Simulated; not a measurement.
# I2BH2, PBE: a self-consistent calculation at fixed positions

Program: an electronic-structure code (development build), plane waves with its own PAW datasets. The cell is a known structure type with other elements put in, at an estimated volume. It was generated, and needn't be a real material.

## Input

Lengths are in Å, energies in eV and positions fractional. Keys for the starting density, mixing and convergence are left out.

```yaml
crystal:
  lattice:
    - [-3.734206, 0.0, 2.41567]
    - [3.734206, 0.0, 2.41567]
    - [0.0, 6.619386, 2.41567]
  atoms:
    - { symbol: I, position: [0.10695, 0.10695, 0.27046] }
    - { symbol: I, position: [0.37741, 0.37741, 0.72954] }
    - { symbol: B, position: [0.99674, 0.99674, 0.0] }
    - { symbol: H, position: [0.76458, 0.98842, 0.0] }
    - { symbol: H, position: [0.98842, 0.76458, 0.0] }
kpoints:
  mp_grid: { grid: [5, 5, 3], shift: [0.5, 0.5, 0.0] }
magnetization:
  spin_polarized: false
scf:
  occupations: { method: fermi_dirac, width: 0.0419 }
  lower_state_search: "off"
hamiltonian:
  pseudopotentials: { kind: paw }
  xc: pbe
basis:
  ecutwfc: 420
```

## Result

- Free energy: -15211.4921 eV per cell, -3042.2984 eV per atom (its zero depends on the PAW datasets)
- Energy extrapolated to zero smearing: -15211.4663 eV per cell
- Valence electrons: 39
- k-points at the start of the run: 24
- Spin: not polarised

Electrons near each atom are the smooth valence density's integral over a sphere (radii in Å: I 1.40, B 1.15, H 0.66). The spheres may overlap, only waves up to 11 Å⁻¹ are summed, and the values aren't ionic charges.

| Atom | Electrons |
|---|---|
| I 1 | 15.08 |
| I 2 | 15.08 |
| B 3 | 3.77 |
| H 4 | 0.94 |
| H 5 | 0.94 |

Long-wave Fourier components of the smooth valence density, as its integral over the cell times exp(-iG·r), in electrons:

| h k l | d, Å | Re | Im |
|---|---|---|---|
| 0 0 1 | 6.619 | 0.58 | 0.00 |
| 0 1 0 | 3.878 | 3.57 | -15.0 |
| 0 1 1 | 3.878 | 3.57 | -15.0 |
| 1 0 0 | 3.878 | 3.57 | -15.0 |
| 1 0 1 | 3.878 | 3.57 | -15.0 |
| 1 -1 0 | 3.734 | 25.7 | 0.00 |
| 0 0 2 | 3.310 | -18.0 | 0.00 |
| 1 -1 1 | 3.252 | -0.88 | -0.01 |
| 1 -1 -1 | 3.252 | -0.88 | 0.01 |
| 0 1 2 | 2.986 | 1.39 | 17.5 |
| 0 1 -1 | 2.986 | 1.38 | 17.5 |
| 1 0 2 | 2.986 | 1.39 | 17.5 |
| 1 0 -1 | 2.986 | 1.38 | 17.5 |
| 1 -1 2 | 2.477 | -15.0 | 0.00 |

This state isn't known to be the ground state.
